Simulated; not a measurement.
# Li2GeTeO6, a composed functional: a self-consistent calculation at fixed positions

Program: an electronic-structure code (development build), plane waves with its own PAW datasets. The cell matches entry 7710433 of the Crystallography Open Database, at 0.974 times its volume per atom.

## Input

Lengths are in Å, energies in eV and positions fractional. Keys for the starting density, mixing and convergence are left out.

```yaml
crystal:
  lattice:
    - [2.47645304, 1.42977986, 4.73711363]
    - [-2.47645304, 1.42977986, 4.73711363]
    - [0.0, -2.85955973, 4.73711363]
  atoms:
    - { symbol: Li, position: [0.30167, 0.30167, 0.30167] }
    - { symbol: Li, position: [0.03233, 0.03233, 0.03233] }
    - { symbol: Ge, position: [0.50701, 0.50701, 0.50701] }
    - { symbol: Te, position: [0.82695, 0.82695, 0.82695] }
    - { symbol: O, position: [0.873, 0.617, 0.235] }
    - { symbol: O, position: [0.235, 0.873, 0.617] }
    - { symbol: O, position: [0.617, 0.235, 0.873] }
    - { symbol: O, position: [0.103, 0.455, 0.717] }
    - { symbol: O, position: [0.717, 0.103, 0.455] }
    - { symbol: O, position: [0.455, 0.717, 0.103] }
kpoints:
  mp_grid: { grid: [5, 5, 5], shift: [0.5, 0.5, 0.5] }
magnetization:
  spin_polarized: false
scf:
  occupations: { method: fermi_dirac }
  lower_state_search: "off"
hamiltonian:
  pseudopotentials: { kind: paw }
  xc: { exchange: r2scan, correlation: pbe }
basis:
  ecutwfc: 500
```

## Result

- Free energy: -15121.3352 eV per cell, -1512.1335 eV per atom (its zero depends on the PAW datasets)
- Energy extrapolated to zero smearing: -15121.3352 eV per cell
- Valence electrons: 72
- k-points at the start of the run: 23
- Spin: not polarised

Electrons near each atom are the smooth valence density's integral over a sphere (radii in Å: Li 1.40, Ge 1.40, Te 1.40, O 0.95). The spheres may overlap, only waves up to 11 Å⁻¹ are summed, and the values aren't ionic charges.

| Atom | Electrons |
|---|---|
| Li 1 | 3.13 |
| Li 2 | 3.19 |
| Ge 3 | 14.63 |
| Te 4 | 15.54 |
| O 5 | 5.86 |
| O 6 | 5.86 |
| O 7 | 5.86 |
| O 8 | 5.87 |
| O 9 | 5.87 |
| O 10 | 5.87 |

Long-wave Fourier components of the smooth valence density, as its integral over the cell times exp(-iG·r), in electrons:

| h k l | d, Å | Re | Im |
|---|---|---|---|
| 1 1 1 | 4.737 | -24.7 | 0.05 |
| 1 0 0 | 4.106 | -5.87 | 10.5 |
| 0 0 1 | 4.106 | -5.87 | 10.5 |
| 0 1 0 | 4.106 | -5.87 | 10.5 |
| 1 0 1 | 3.672 | 6.34 | 10.6 |
| 0 1 1 | 3.672 | 6.34 | 10.6 |
| 1 1 0 | 3.672 | 6.34 | 10.6 |
| 1 1 2 | 2.736 | 6.54 | -11.0 |
| 2 1 1 | 2.736 | 6.54 | -11.0 |
| 1 2 1 | 2.736 | 6.54 | -11.0 |
| 0 1 -1 | 2.477 | 8.31 | 0.08 |
| 1 -1 0 | 2.477 | 8.31 | 0.08 |
| 1 0 -1 | 2.477 | 8.31 | -0.08 |
| 2 1 2 | 2.369 | -3.22 | -3.81 |

This state isn't known to be the ground state.
